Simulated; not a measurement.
# Mn2Br6Rb2, PBE with spin-orbit coupling: a self-consistent calculation at fixed positions

Program: an electronic-structure code (development build), plane waves with its own PAW datasets. The cell is strained, with displaced atoms. It was generated, and needn't be a real material.

## Input

Lengths are in Å, energies in eV and positions fractional. Keys for the starting density, mixing and convergence are left out.

```yaml
crystal:
  lattice:
    - [3.885422, 6.35571, -0.053271]
    - [-3.639895, 6.213956, -0.102231]
    - [0.041124, -0.07541, 6.245606]
  atoms:
    - { symbol: Mn, position: [0.008767, 0.01408, 0.978685] }
    - { symbol: Mn, position: [0.003474, 0.994256, 0.500215] }
    - { symbol: Br, position: [0.16254, 0.173841, 0.226126] }
    - { symbol: Br, position: [0.837698, 0.324144, 0.73814] }
    - { symbol: Br, position: [0.693162, 0.149687, 0.211674] }
    - { symbol: Br, position: [0.846998, 0.812786, 0.73765] }
    - { symbol: Br, position: [0.173023, 0.668421, 0.223937] }
    - { symbol: Br, position: [0.31343, 0.831887, 0.764973] }
    - { symbol: Rb, position: [0.320881, 0.321267, 0.734247] }
    - { symbol: Rb, position: [0.648878, 0.675272, 0.252962] }
kpoints:
  mp_grid: { grid: [3, 3, 3], shift: [0.5, 0.0, 0.0] }
magnetization:
  noncollinear: true
  spin_orbit: true
scf:
  occupations: { method: cold, width: 0.2156 }
hamiltonian:
  pseudopotentials: { kind: paw_fr }
  xc: pbe
basis:
  ecutwfc: 420
```

## Result

- Free energy: -31042.1722 eV per cell, -3104.2172 eV per atom (its zero depends on the PAW datasets)
- Energy extrapolated to zero smearing: -31042.1905 eV per cell
- Valence electrons: 90
- k-points at the start of the run: 14
- Spin: spinor wavefunctions, with every site's spin moment under 0.01 μB

Electrons near each atom are the smooth valence density's integral over a sphere (radii in Å: Mn 1.40, Br 1.40, Rb 1.40). The spheres may overlap, only waves up to 11 Å⁻¹ are summed, and the values aren't ionic charges.

| Atom | Electrons |
|---|---|
| Mn 1 | 14.39 |
| Mn 2 | 14.13 |
| Br 3 | 6.10 |
| Br 4 | 6.11 |
| Br 5 | 6.09 |
| Br 6 | 6.07 |
| Br 7 | 6.07 |
| Br 8 | 6.14 |
| Rb 9 | 7.44 |
| Rb 10 | 7.43 |

Long-wave Fourier components of the smooth valence density, as its integral over the cell times exp(-iG·r), in electrons:

| h k l | d, Å | Re | Im |
|---|---|---|---|
| 1 0 0 | 6.565 | 27.8 | -2.07 |
| 0 1 0 | 6.345 | 26.5 | -0.33 |
| 1 1 0 | 6.280 | 26.0 | -2.41 |
| 0 0 1 | 6.244 | 1.88 | 2.02 |
| 1 0 -1 | 4.526 | -3.06 | -4.28 |
| 1 0 1 | 4.522 | 2.96 | 1.83 |
| 0 1 -1 | 4.505 | -1.89 | -2.91 |
| 1 1 -1 | 4.484 | 3.48 | -2.45 |
| 0 1 1 | 4.398 | 3.90 | -0.34 |
| 1 1 1 | 4.374 | -1.19 | -0.92 |
| 1 -1 0 | 3.760 | 25.6 | 1.14 |
| 2 1 0 | 3.720 | 25.3 | -0.64 |
| 1 2 0 | 3.599 | 24.8 | -0.74 |
| 2 0 0 | 3.283 | 6.56 | -1.92 |

A later search on this cell and these settings reached a state 430 meV per atom lower, so the state above isn't the ground state.
